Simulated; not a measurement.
# Nb2Si2Tm2, PBE: a self-consistent calculation at fixed positions

Program: an electronic-structure code (development build), plane waves with its own PAW datasets. The cell is a known structure type with other elements put in, then strained and with its atoms displaced. It was generated, and needn't be a real material.

## Input

Lengths are in Å, energies in eV and positions fractional. Keys for the starting density, mixing and convergence are left out.

```yaml
crystal:
  lattice:
    - [2.181693, 3.762095, -0.004294]
    - [-2.156919, 3.747791, -0.047405]
    - [0.086341, -0.05978, 8.383459]
  atoms:
    - { symbol: Nb, position: [0.329737, 0.345181, 0.252354] }
    - { symbol: Nb, position: [0.677825, 0.65393, 0.750426] }
    - { symbol: Si, position: [0.345597, 0.326973, 0.752062] }
    - { symbol: Si, position: [0.670969, 0.684891, 0.242896] }
    - { symbol: Tm, position: [0.994595, 0.996212, 0.007529] }
    - { symbol: Tm, position: [0.994308, 0.999165, 0.507262] }
kpoints:
  mp_grid: { grid: [5, 5, 2], shift: [0.0, 0.0, 0.5] }
magnetization:
  spin_polarized: false
scf:
  occupations: { method: fermi_dirac }
  lower_state_search: "off"
hamiltonian:
  pseudopotentials: { kind: paw }
  xc: pbe
basis:
  ecutwfc: 420
```

## Result

- Free energy: -36198.4554 eV per cell, -6033.0759 eV per atom (its zero depends on the PAW datasets)
- Energy extrapolated to zero smearing: -36198.0631 eV per cell
- Valence electrons: 80
- k-points at the start of the run: 25
- Spin: not polarised

Electrons near each atom are the smooth valence density's integral over a sphere (radii in Å: Nb 1.40, Si 1.40, Tm 1.40). The spheres may overlap, only waves up to 11 Å⁻¹ are summed, and the values aren't ionic charges.

| Atom | Electrons |
|---|---|
| Nb 1 | 11.45 |
| Nb 2 | 11.45 |
| Si 3 | 3.56 |
| Si 4 | 3.57 |
| Tm 5 | 20.87 |
| Tm 6 | 20.87 |

Long-wave Fourier components of the smooth valence density, as its integral over the cell times exp(-iG·r), in electrons:

| h k l | d, Å | Re | Im |
|---|---|---|---|
| 0 0 1 | 8.382 | 0.06 | -0.03 |
| 0 0 2 | 4.191 | 14.1 | -3.28 |
| 1 0 0 | 3.767 | 25.7 | 1.53 |
| 1 1 0 | 3.755 | 25.3 | 2.10 |
| 0 1 0 | 3.745 | 24.2 | 0.55 |
| 0 1 -1 | 3.451 | 10.0 | 0.65 |
| 1 0 1 | 3.450 | -11.2 | 0.27 |
| 1 1 -1 | 3.445 | -11.2 | 0.20 |
| 1 0 -1 | 3.423 | 11.1 | -0.03 |
| 1 1 1 | 3.409 | 11.1 | 0.08 |
| 0 1 1 | 3.389 | -9.91 | 0.28 |
| 0 1 -2 | 2.827 | 38.0 | 3.36 |
| 1 0 2 | 2.817 | 37.3 | -2.04 |
| 1 1 -2 | 2.816 | 37.2 | 4.15 |

This state isn't known to be the ground state.
